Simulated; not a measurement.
# SrFe2P2, a composed functional: a self-consistent calculation at fixed positions

Program: an electronic-structure code (development build), plane waves with its own PAW datasets. The cell is a known structure type with other elements put in, at an estimated volume. It was generated, and needn't be a real material.

## Input

Lengths are in Å, energies in eV and positions fractional. Keys for the starting density, mixing and convergence are left out.

```yaml
crystal:
  lattice:
    - [1.87945282, 3.25530744, 0.0]
    - [-1.87945282, 3.25530744, 0.0]
    - [0.0, -2.17020496, 7.96547312]
  atoms:
    - { symbol: Sr, position: [0.0, 0.0, 0.0] }
    - { symbol: Fe, position: [0.2086, 0.2086, 0.6258] }
    - { symbol: Fe, position: [0.7914, 0.7914, 0.3742] }
    - { symbol: P, position: [0.40736, 0.40736, 0.22208] }
    - { symbol: P, position: [0.59264, 0.59264, 0.77792] }
kpoints:
  mp_grid: { grid: [6, 6, 3], shift: [0.5, 0.5, 0.0] }
magnetization:
  spin_polarized: false
scf:
  occupations: { method: fermi_dirac, width: 0.0976 }
  lower_state_search: "off"
hamiltonian:
  pseudopotentials: { kind: paw }
  xc:
    exchange: { pbe: { weight: 1.0, kappa: 1.092, mu: 0.2704 } }
    correlation: pbesol
basis:
  ecutwfc: 420
```

## Result

- Free energy: -14136.5419 eV per cell, -2827.3084 eV per atom (its zero depends on the PAW datasets)
- Energy extrapolated to zero smearing: -14136.3552 eV per cell
- Valence electrons: 52
- k-points at the start of the run: 33
- Spin: not polarised

Electrons near each atom are the smooth valence density's integral over a sphere (radii in Å: Sr 1.40, Fe 1.40, P 1.39). The spheres may overlap, only waves up to 11 Å⁻¹ are summed, and the values aren't ionic charges.

| Atom | Electrons |
|---|---|
| Sr 1 | 8.31 |
| Fe 2 | 15.29 |
| Fe 3 | 15.29 |
| P 4 | 4.55 |
| P 5 | 4.55 |

Long-wave Fourier components of the smooth valence density, as its integral over the cell times exp(-iG·r), in electrons:

| h k l | d, Å | Re | Im |
|---|---|---|---|
| 0 0 1 | 7.965 | -11.1 | 0.00 |
| 0 0 2 | 3.983 | 0.43 | 0.00 |
| 0 1 0 | 3.225 | 7.65 | 0.00 |
| 1 0 0 | 3.225 | 7.65 | 0.00 |
| 1 1 -1 | 3.225 | 7.65 | 0.00 |
| 0 1 -1 | 3.141 | -13.9 | 0.00 |
| 1 0 -1 | 3.141 | -13.9 | 0.00 |
| 1 1 0 | 3.141 | -13.9 | 0.00 |
| 0 1 1 | 2.858 | 13.4 | 0.00 |
| 1 0 1 | 2.858 | 13.4 | 0.00 |
| 1 1 -2 | 2.858 | 13.4 | 0.00 |
| 0 1 -2 | 2.691 | 27.2 | 0.00 |
| 1 0 -2 | 2.691 | 27.2 | 0.00 |
| 1 1 1 | 2.691 | 27.2 | 0.00 |

This state isn't known to be the ground state.
